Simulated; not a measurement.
# NCu3, a composed functional: a self-consistent calculation at fixed positions

Program: an electronic-structure code (development build), plane waves with its own PAW datasets. The cell is strained, with displaced atoms. It was generated, and needn't be a real material.

## Input

Lengths are in Å, energies in eV and positions fractional. Keys for the starting density, mixing and convergence are left out.

```yaml
crystal:
  lattice:
    - [3.859483, 0.000774, 0.000203]
    - [0.000774, 3.858995, -0.001557]
    - [0.000203, -0.001557, 3.860477]
  atoms:
    - { symbol: "N", position: [0.991793, 0.011821, 0.005265] }
    - { symbol: Cu, position: [0.445199, 0.028629, 0.993565], spin: 1.0 }
    - { symbol: Cu, position: [0.985893, 0.464447, 0.037977], spin: 1.0 }
    - { symbol: Cu, position: [0.956778, 0.033442, 0.514049], spin: 1.0 }
kpoints:
  mp_grid: { grid: [3, 3, 3], shift: [0, 0, 0] }
magnetization:
  spin_polarized: true
scf:
  occupations: { method: fermi_dirac }
hamiltonian:
  pseudopotentials: { kind: paw }
  xc:
    exchange: pbe
    correlation: pbe
    exx: [{ coeff: 0.206, omega: 0.693 }, { coeff: 0.048 }]
basis:
  ecutwfc: 420
```

## Result

The hybrid ran on the mesh above. Its free energy and density were then corrected to a 5×5×5 mesh, by adding the change that a PBE run showed between the two meshes.

- Free energy: -20255.2283 eV per cell, -5063.8071 eV per atom (its zero depends on the PAW datasets)
- Valence electrons: 62
- k-points at the start of the run: 14
- Spin: collinear, with every site's spin moment under 0.01 μB

Electrons near each atom are the smooth valence density's integral over a sphere (radii in Å: N 1.02, Cu 1.40). The spheres may overlap, only waves up to 11 Å⁻¹ are summed, and the values aren't ionic charges.

| Atom | Electrons |
|---|---|
| N 1 | 5.17 |
| Cu 2 | 19.10 |
| Cu 3 | 19.11 |
| Cu 4 | 18.94 |

Long-wave Fourier components of the smooth valence density, as its integral over the cell times exp(-iG·r), in electrons:

| h k l | d, Å | Re | Im |
|---|---|---|---|
| 0 0 1 | 3.861 | 19.5 | -1.85 |
| 1 0 0 | 3.860 | 20.2 | 0.48 |
| 0 1 0 | 3.859 | 19.7 | -10.1 |
| 0 1 -1 | 2.730 | -9.59 | -7.71 |
| 1 0 1 | 2.730 | -9.74 | -9.82 |
| 1 1 0 | 2.729 | -9.97 | -5.80 |
| 1 0 -1 | 2.729 | -10.1 | -4.36 |
| 1 -1 0 | 2.728 | -10.4 | 1.75 |
| 0 1 1 | 2.728 | -10.4 | 2.04 |
| 1 1 -1 | 2.229 | -32.6 | -9.84 |
| 1 -1 1 | 2.229 | -30.9 | -6.63 |
| 1 1 1 | 2.228 | -34.4 | -3.24 |
| 1 -1 -1 | 2.227 | -31.3 | -13.3 |
| 0 0 2 | 1.930 | 33.8 | -6.29 |

This state isn't known to be the ground state.
